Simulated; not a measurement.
# O9C3Ca2Na2, r2SCAN: a self-consistent calculation at fixed positions

Program: an electronic-structure code (development build), plane waves with its own PAW datasets. The cell is strained, with displaced atoms. It was generated, and needn't be a real material.

## Input

Lengths are in Å, energies in eV and positions fractional. Keys for the starting density, mixing and convergence are left out.

```yaml
crystal:
  lattice:
    - [-5.046318, 0.001159, -0.00884]
    - [0.007626, -5.544457, 3.580561]
    - [0.005045, 5.549927, 3.589056]
  atoms:
    - { symbol: O, position: [0.519603, 0.88882, 0.272086] }
    - { symbol: O, position: [0.513749, 0.283815, 0.878305] }
    - { symbol: O, position: [0.257445, 0.888716, 0.576863] }
    - { symbol: O, position: [0.716093, 0.565872, 0.881163] }
    - { symbol: O, position: [0.718968, 0.845591, 0.539541] }
    - { symbol: O, position: [0.284429, 0.56352, 0.867196] }
    - { symbol: C, position: [0.490269, 0.857872, 0.465562] }
    - { symbol: C, position: [0.509975, 0.464768, 0.884584] }
    - { symbol: O, position: [0.994234, 0.061663, 0.06809] }
    - { symbol: O, position: [0.01517, 0.228834, 0.404264] }
    - { symbol: O, position: [0.026243, 0.409148, 0.203004] }
    - { symbol: C, position: [0.01118, 0.236565, 0.210791] }
    - { symbol: Ca, position: [0.976289, 0.20412, 0.760585] }
    - { symbol: Ca, position: [0.017812, 0.765459, 0.192535] }
    - { symbol: Na, position: [0.503905, 0.929338, 0.926593] }
    - { symbol: Na, position: [0.990782, 0.599699, 0.626378] }
kpoints:
  mp_grid: { grid: [4, 3, 3], shift: [0.5, 0.0, 0.0] }
magnetization:
  spin_polarized: false
scf:
  occupations: { method: fermi_dirac }
  lower_state_search: "off"
hamiltonian:
  pseudopotentials: { kind: paw }
  xc: r2scan
basis:
  ecutwfc: 500
```

## Result

- Free energy: -12502.1427 eV per cell, -781.3839 eV per atom (its zero depends on the PAW datasets)
- Energy extrapolated to zero smearing: -12502.1427 eV per cell
- Valence electrons: 104
- k-points at the start of the run: 18
- Spin: not polarised

Electrons near each atom are the smooth valence density's integral over a sphere (radii in Å: O 0.95, C 1.06, Ca 1.40, Na 1.40). The spheres may overlap, only waves up to 11 Å⁻¹ are summed, and the values aren't ionic charges.

| Atom | Electrons |
|---|---|
| O 1 | 5.83 |
| O 2 | 6.16 |
| O 3 | 5.88 |
| O 4 | 6.10 |
| O 5 | 6.01 |
| O 6 | 5.95 |
| C 7 | 5.44 |
| C 8 | 6.46 |
| O 9 | 6.24 |
| O 10 | 6.01 |
| O 11 | 6.21 |
| C 12 | 7.12 |
| Ca 13 | 8.39 |
| Ca 14 | 8.41 |
| Na 15 | 8.27 |
| Na 16 | 8.47 |

Long-wave Fourier components of the smooth valence density, as the integral over the cell of the density times exp(-iG·r), in electrons:

| h k l | d, Å | Re | Im |
|---|---|---|---|
| 0 0 1 | 6.026 | 7.90 | 7.55 |
| 0 1 0 | 6.017 | 4.51 | 7.19 |
| 0 1 -1 | 5.547 | -8.22 | 1.64 |
| 1 0 0 | 5.046 | 14.2 | 0.48 |
| 1 0 -1 | 3.874 | -7.55 | 12.0 |
| 1 -1 0 | 3.873 | -8.91 | 12.4 |
| 1 0 1 | 3.864 | -10.7 | -11.1 |
| 1 1 0 | 3.861 | -9.77 | -12.5 |
| 1 -1 1 | 3.734 | 12.2 | -1.47 |
| 1 1 -1 | 3.732 | 12.2 | -0.67 |
| 0 1 1 | 3.585 | -3.14 | -16.4 |
| 0 1 -2 | 3.289 | -1.46 | 12.2 |
| 0 2 -1 | 3.285 | -2.04 | -12.7 |
| 0 0 2 | 3.013 | -2.39 | 4.90 |

This state isn't known to be the ground state.
